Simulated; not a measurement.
# Se8Pd5As, a composed functional: a self-consistent calculation at fixed positions

Program: an electronic-structure code (development build), plane waves with its own PAW datasets. The cell is a known structure type with other elements put in, then strained and with its atoms displaced. It was generated, and needn't be a real material.

## Input

Lengths are in Å, energies in eV and positions fractional. Keys for the starting density, mixing and convergence are left out.

```yaml
crystal:
  lattice:
    - [3.0e-06, 3.480345, 0.005903]
    - [9.573166, -1.740164, 0.057212]
    - [2.267676, -0.014203, -8.820219]
  atoms:
    - { symbol: Se, position: [0.931374, 0.84589, 0.659212] }
    - { symbol: Se, position: [0.068775, 0.147355, 0.340598] }
    - { symbol: Pd, position: [0.788488, 0.58808, 0.838506] }
    - { symbol: Pd, position: [0.195542, 0.413873, 0.165842] }
    - { symbol: Se, position: [0.678549, 0.332595, 0.013525] }
    - { symbol: Se, position: [0.331506, 0.662749, 0.997917] }
    - { symbol: Pd, position: [0.166655, 0.314715, 0.517764] }
    - { symbol: Pd, position: [0.839777, 0.686893, 0.482854] }
    - { symbol: Se, position: [0.580201, 0.171035, 0.685126] }
    - { symbol: Se, position: [0.422351, 0.832742, 0.317676] }
    - { symbol: Se, position: [0.263951, 0.517934, 0.6507] }
    - { symbol: Se, position: [0.74689, 0.475728, 0.345858] }
    - { symbol: Pd, position: [0.494417, 0.000946, 0.50148] }
    - { symbol: As, position: [0.003098, 0.00144, 0.998518] }
kpoints:
  mp_grid: { grid: [5, 2, 2], shift: [0.5, 0.5, 0.0] }
magnetization:
  spin_polarized: false
scf:
  occupations: { method: fermi_dirac }
  lower_state_search: "off"
hamiltonian:
  pseudopotentials: { kind: paw }
  xc: { exchange: r2scan, correlation: pbe }
basis:
  ecutwfc: 500
```

## Result

- Free energy: -83612.5222 eV per cell, -5972.3230 eV per atom (its zero depends on the PAW datasets)
- Energy extrapolated to zero smearing: -83612.4014 eV per cell
- Valence electrons: 233
- k-points at the start of the run: 10
- Spin: not polarised

Electrons near each atom are the smooth valence density's integral over a sphere (radii in Å: Se 1.40, Pd 1.40, As 1.40). The spheres may overlap, only waves up to 11 Å⁻¹ are summed, and the values aren't ionic charges.

| Atom | Electrons |
|---|---|
| Se 1 | 15.12 |
| Se 2 | 15.09 |
| Pd 3 | 17.38 |
| Pd 4 | 17.47 |
| Se 5 | 15.00 |
| Se 6 | 15.00 |
| Pd 7 | 17.48 |
| Pd 8 | 17.45 |
| Se 9 | 14.97 |
| Se 10 | 14.97 |
| Se 11 | 15.10 |
| Se 12 | 15.13 |
| Pd 13 | 17.48 |
| As 14 | 13.40 |

Long-wave Fourier components of the smooth valence density, as its integral over the cell times exp(-iG·r), in electrons:

| h k l | d, Å | Re | Im |
|---|---|---|---|
| 0 1 0 | 9.287 | -24.3 | -0.61 |
| 0 0 1 | 8.834 | -34.8 | -1.06 |
| 0 1 1 | 7.355 | -30.2 | 0.47 |
| 0 1 -1 | 5.742 | -5.14 | -0.51 |
| 0 2 0 | 4.643 | 10.4 | 0.26 |
| 0 2 1 | 4.596 | 33.8 | -2.72 |
| 0 1 2 | 4.428 | -8.11 | 2.39 |
| 0 0 2 | 4.417 | 29.9 | -1.55 |
| 0 2 -1 | 3.752 | -17.2 | -0.64 |
| 0 2 2 | 3.677 | 19.7 | 0.09 |
| 0 1 -2 | 3.659 | 21.2 | -0.97 |
| 1 0 0 | 3.421 | 7.06 | 0.00 |
| 1 -1 0 | 3.420 | 5.70 | -0.35 |
| 1 -1 -1 | 3.242 | -21.6 | -1.39 |

This state isn't known to be the ground state.
